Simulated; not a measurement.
# O7In2H2, PBE: a self-consistent calculation at fixed positions

Program: an electronic-structure code (development build), plane waves with its own PAW datasets. The cell is a known structure type with other elements put in, then strained and with its atoms displaced. It was generated, and needn't be a real material.

## Input

Lengths are in Å, energies in eV and positions fractional. Keys for the starting density, mixing and convergence are left out.

```yaml
crystal:
  lattice:
    - [-3.151401, -0.023684, 4.167752]
    - [0.971154, -4.633229, 0.022153]
    - [3.160527, -0.014599, 4.174648]
  atoms:
    - { symbol: O, position: [0.988155, 0.02735, 0.991273] }
    - { symbol: O, position: [0.60958, 0.810297, 0.448841] }
    - { symbol: O, position: [0.401241, 0.205469, 0.565462] }
    - { symbol: O, position: [0.920957, 0.289509, 0.380743] }
    - { symbol: O, position: [0.390468, 0.735316, 0.912092] }
    - { symbol: O, position: [0.088495, 0.698774, 0.614662] }
    - { symbol: O, position: [0.616137, 0.298718, 0.030238] }
    - { symbol: In, position: [0.311224, 0.489549, 0.357324] }
    - { symbol: In, position: [0.704308, 0.491612, 0.677133] }
    - { symbol: H, position: [0.804762, 0.023459, 0.204019] }
    - { symbol: H, position: [0.213639, 0.924375, 0.759319] }
kpoints:
  mp_grid: { grid: [4, 4, 4], shift: [0.5, 0.0, 0.0] }
magnetization:
  spin_polarized: false
scf:
  occupations: { method: fermi_dirac, width: 0.0131 }
  lower_state_search: "off"
hamiltonian:
  pseudopotentials: { kind: paw }
  xc: pbe
basis:
  ecutwfc: 420
```

## Result

- Free energy: -15178.4606 eV per cell, -1379.8601 eV per atom (its zero depends on the PAW datasets)
- Energy extrapolated to zero smearing: -15178.4556 eV per cell
- Valence electrons: 70
- k-points at the start of the run: 32
- Spin: not polarised

Electrons near each atom are the smooth valence density's integral over a sphere (radii in Å: O 0.95, In 1.40, H 0.66). The spheres may overlap, only waves up to 11 Å⁻¹ are summed, and the values aren't ionic charges.

| Atom | Electrons |
|---|---|
| O 1 | 5.33 |
| O 2 | 5.48 |
| O 3 | 5.62 |
| O 4 | 5.47 |
| O 5 | 5.33 |
| O 6 | 5.58 |
| O 7 | 5.50 |
| In 8 | 12.15 |
| In 9 | 12.23 |
| H 10 | 0.58 |
| H 11 | 0.43 |

Long-wave Fourier components of the smooth valence density, as its integral over the cell times exp(-iG·r), in electrons:

| h k l | d, Å | Re | Im |
|---|---|---|---|
| 0 0 1 | 4.966 | -13.4 | 3.64 |
| 1 0 0 | 4.965 | -8.27 | 0.90 |
| 0 1 0 | 4.635 | -14.8 | -1.99 |
| 1 0 1 | 4.171 | -3.21 | 1.08 |
| 0 1 1 | 3.716 | 4.74 | -1.78 |
| 1 -1 0 | 3.692 | 1.73 | 0.56 |
| 1 1 0 | 3.148 | 11.7 | -0.50 |
| 0 1 -1 | 3.134 | 16.4 | 0.18 |
| 1 1 1 | 3.115 | 21.0 | -1.33 |
| 1 0 -1 | 3.090 | 6.08 | 3.30 |
| 1 -1 1 | 3.086 | 17.0 | -3.09 |
| 1 -1 -1 | 2.853 | -16.7 | 0.80 |
| 1 0 2 | 2.536 | 4.46 | -2.06 |
| 2 0 1 | 2.535 | 11.5 | -1.55 |

This state isn't known to be the ground state.
